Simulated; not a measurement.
# Al2Cs2H4O8, PBE: a self-consistent calculation at fixed positions

Program: an electronic-structure code (development build), plane waves with its own PAW datasets. The cell is a known structure type with other elements put in, then strained and with its atoms displaced. It was generated, and needn't be a real material.

## Input

Lengths are in Å, energies in eV and positions fractional. Keys for the starting density, mixing and convergence are left out.

```yaml
crystal:
  lattice:
    - [-0.037287, 5.329327, 3.754944]
    - [0.020976, -5.365008, 3.805283]
    - [5.542259, -0.012375, -3.792047]
  atoms:
    - { symbol: Al, position: [0.009267, 0.006013, 0.997274] }
    - { symbol: Al, position: [0.748007, 0.254507, 0.504816] }
    - { symbol: Cs, position: [0.487552, 0.488016, 0.007772] }
    - { symbol: Cs, position: [0.245523, 0.734567, 0.499048] }
    - { symbol: H, position: [0.003507, 0.653459, 0.916422] }
    - { symbol: H, position: [0.739366, 0.095848, 0.088367] }
    - { symbol: H, position: [0.827827, 0.950952, 0.557419] }
    - { symbol: H, position: [0.377456, 0.253283, 0.405048] }
    - { symbol: O, position: [0.220186, 0.277828, 0.249233] }
    - { symbol: O, position: [0.026751, 0.981753, 0.75837] }
    - { symbol: O, position: [0.740782, 0.286123, 0.271492] }
    - { symbol: O, position: [0.032284, 0.463813, 0.730586] }
    - { symbol: O, position: [0.02538, 0.775249, 0.043431] }
    - { symbol: O, position: [0.727861, 0.946811, 0.91862] }
    - { symbol: O, position: [0.714069, 0.975365, 0.427727] }
    - { symbol: O, position: [0.526752, 0.255397, 0.551671] }
kpoints:
  mp_grid: { grid: [4, 4, 3], shift: [0.0, 0.5, 0.5] }
magnetization:
  spin_polarized: false
scf:
  occupations: { method: fermi_dirac }
  lower_state_search: "off"
hamiltonian:
  pseudopotentials: { kind: paw }
  xc: pbe
basis:
  ecutwfc: 420
```

## Result

- Free energy: -17016.6778 eV per cell, -1063.5424 eV per atom (its zero depends on the PAW datasets)
- Energy extrapolated to zero smearing: -17016.3695 eV per cell
- Valence electrons: 76
- k-points at the start of the run: 24
- Spin: not polarised

Electrons near each atom are the smooth valence density's integral over a sphere (radii in Å: Al 1.40, Cs 1.40, H 0.66, O 0.95). The spheres may overlap, only waves up to 11 Å⁻¹ are summed, and the values aren't ionic charges.

| Atom | Electrons |
|---|---|
| Al 1 | 6.36 |
| Al 2 | 6.53 |
| Cs 3 | 6.71 |
| Cs 4 | 6.71 |
| H 5 | 1.31 |
| H 6 | 0.69 |
| H 7 | 0.94 |
| H 8 | 0.85 |
| O 9 | 5.69 |
| O 10 | 5.66 |
| O 11 | 5.64 |
| O 12 | 5.60 |
| O 13 | 5.97 |
| O 14 | 5.76 |
| O 15 | 5.83 |
| O 16 | 5.82 |

Long-wave Fourier components of the smooth valence density, as its integral over the cell times exp(-iG·r), in electrons:

| h k l | d, Å | Re | Im |
|---|---|---|---|
| 0 0 1 | 5.534 | -1.24 | 0.11 |
| 0 1 0 | 5.416 | 5.13 | -5.29 |
| 0 1 -1 | 5.403 | 5.93 | 5.66 |
| 1 0 -1 | 5.396 | 5.77 | -6.37 |
| 1 0 0 | 5.351 | 5.85 | 4.81 |
| 1 -1 0 | 5.347 | 0.28 | 1.41 |
| 1 -1 -1 | 3.866 | 13.2 | -1.38 |
| 1 -1 1 | 3.824 | 12.7 | -0.26 |
| 1 1 -1 | 3.780 | 1.47 | 0.27 |
| 1 0 -2 | 3.177 | -4.90 | 5.81 |
| 0 1 1 | 3.174 | -8.27 | 9.72 |
| 0 1 -2 | 3.167 | 6.28 | 5.57 |
| 1 0 1 | 3.149 | 7.55 | 7.31 |
| 1 1 -2 | 3.128 | 9.13 | 18.0 |

This state isn't known to be the ground state.
